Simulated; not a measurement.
# Li2Mn2V2Cl8, r2SCAN: a self-consistent calculation at fixed positions

Program: an electronic-structure code (development build), plane waves with its own PAW datasets. The cell is a slab in vacuum. It was generated, and needn't be a real material.

## Input

Lengths are in Å, energies in eV and positions fractional. Keys for the starting density, mixing and convergence are left out.

```yaml
crystal:
  lattice:
    - [6.66822, 0.0, 0.0]
    - [0.00118, 8.096696, 0.0]
    - [0.0, 0.0, 16.917359]
  atoms:
    - { symbol: Li, position: [0.277036, 0.751592, 0.057321] }
    - { symbol: Li, position: [0.327185, 0.251458, 0.304656] }
    - { symbol: Mn, position: [0.802841, 0.003974, 0.183222] }
    - { symbol: Mn, position: [0.795474, 0.498105, 0.179892] }
    - { symbol: V, position: [0.297445, 0.747869, 0.309853] }
    - { symbol: V, position: [0.295612, 0.24759, 0.052527] }
    - { symbol: Cl, position: [0.66297, 0.739646, 0.079508] }
    - { symbol: Cl, position: [0.924109, 0.256405, 0.278056] }
    - { symbol: Cl, position: [0.612732, 0.256624, 0.098895] }
    - { symbol: Cl, position: [0.996709, 0.753965, 0.26564] }
    - { symbol: Cl, position: [0.454215, 0.965066, 0.270817] }
    - { symbol: Cl, position: [0.141567, 0.469963, 0.090261] }
    - { symbol: Cl, position: [0.145198, 0.03227, 0.090534] }
    - { symbol: Cl, position: [0.458557, 0.537483, 0.271936] }
kpoints:
  mp_grid: { grid: [3, 3, 1], shift: [0.0, 0.5, 0.0] }
magnetization:
  spin_polarized: false
scf:
  occupations: { method: fermi_dirac }
  lower_state_search: "off"
hamiltonian:
  pseudopotentials: { kind: paw }
  xc: r2scan
basis:
  ecutwfc: 500
```

## Result

- Free energy: -22724.2041 eV per cell, -1623.1574 eV per atom (its zero depends on the PAW datasets)
- Energy extrapolated to zero smearing: -22723.9123 eV per cell
- Valence electrons: 118
- k-points at the start of the run: 5
- Spin: not polarised

Electrons near each atom are the smooth valence density's integral over a sphere (radii in Å: Li 1.40, Mn 1.40, V 1.40, Cl 1.28). The spheres may overlap, only waves up to 11 Å⁻¹ are summed, and the values aren't ionic charges.

| Atom | Electrons |
|---|---|
| Li 1 | 2.39 |
| Li 2 | 2.33 |
| Mn 3 | 13.78 |
| Mn 4 | 13.81 |
| V 5 | 12.55 |
| V 6 | 12.39 |
| Cl 7 | 6.17 |
| Cl 8 | 6.18 |
| Cl 9 | 6.26 |
| Cl 10 | 6.31 |
| Cl 11 | 6.32 |
| Cl 12 | 6.31 |
| Cl 13 | 6.35 |
| Cl 14 | 6.35 |

Long-wave Fourier components of the smooth valence density, as its integral over the cell times exp(-iG·r), in electrons:

| h k l | d, Å | Re | Im |
|---|---|---|---|
| 0 0 1 | 16.917 | 40.9 | -88.5 |
| 0 0 2 | 8.459 | -31.7 | -37.1 |
| 0 1 0 | 8.097 | -0.78 | -0.10 |
| 0 1 1 | 7.303 | 5.56 | -13.7 |
| 0 1 -1 | 7.303 | -6.68 | -14.4 |
| 1 0 0 | 6.668 | -0.29 | -1.13 |
| 1 0 1 | 6.204 | 7.61 | 0.86 |
| 1 0 -1 | 6.204 | -4.85 | 4.43 |
| 0 1 2 | 5.849 | -14.7 | -14.9 |
| 0 1 -2 | 5.849 | 13.8 | -16.0 |
| 0 0 3 | 5.639 | 0.01 | 0.36 |
| 1 0 2 | 5.237 | 13.9 | -22.6 |
| 1 0 -2 | 5.237 | -23.0 | -9.82 |
| 1 1 0 | 5.148 | 1.68 | -2.69 |

This state isn't known to be the ground state.
